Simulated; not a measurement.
# Pa, r2SCAN: a self-consistent calculation at fixed positions

Program: an electronic-structure code (development build), plane waves with its own PAW datasets. The cell is a known structure type with other elements put in, at an estimated volume. It was generated, and needn't be a real material.

## Input

Lengths are in Å, energies in eV and positions fractional. Keys for the starting density, mixing and convergence are left out.

```yaml
crystal:
  lattice:
    - [0.0, 2.353624, 2.353624]
    - [2.353624, 0.0, 2.353624]
    - [2.353624, 2.353624, 0.0]
  atoms:
    - { symbol: Pa, position: [0.0, 0.0, 0.0] }
kpoints:
  mp_grid: { grid: [7, 7, 7], shift: [0.0, 0.0, 0.0] }
magnetization:
  spin_polarized: false
scf:
  occupations: { method: fermi_dirac }
  lower_state_search: "off"
hamiltonian:
  pseudopotentials: { kind: paw }
  xc: r2scan
basis:
  ecutwfc: 500
```

## Result

- Free energy: -13657.4994 eV per cell, -13657.4994 eV per atom (its zero depends on the PAW datasets)
- Energy extrapolated to zero smearing: -13657.4576 eV per cell
- Valence electrons: 13
- k-points at the start of the run: 20
- Spin: not polarised

Electrons near each atom are the smooth valence density's integral over a sphere (radii in Å: Pa 1.40). The spheres may overlap, only waves up to 11 Å⁻¹ are summed, and the values aren't ionic charges.

| Atom | Electrons |
|---|---|
| Pa 1 | 9.90 |

Long-wave Fourier components of the smooth valence density, as its integral over the cell times exp(-iG·r), in electrons:

| h k l | d, Å | Re | Im |
|---|---|---|---|
| 0 0 1 | 2.718 | 3.77 | 0.00 |
| 0 1 0 | 2.718 | 3.77 | 0.00 |
| 1 0 0 | 2.718 | 3.77 | 0.00 |
| 1 1 1 | 2.718 | 3.77 | 0.00 |
| 0 1 1 | 2.354 | 2.64 | 0.00 |
| 1 0 1 | 2.354 | 2.64 | 0.00 |
| 1 1 0 | 2.354 | 2.64 | 0.00 |
| 0 1 -1 | 1.664 | 0.70 | 0.00 |
| 1 0 -1 | 1.664 | 0.70 | 0.00 |
| 1 1 2 | 1.664 | 0.70 | 0.00 |
| 1 -1 0 | 1.664 | 0.70 | 0.00 |
| 1 2 1 | 1.664 | 0.70 | 0.00 |
| 2 1 1 | 1.664 | 0.70 | 0.00 |
| 0 1 2 | 1.419 | 0.03 | 0.00 |

This state isn't known to be the ground state.
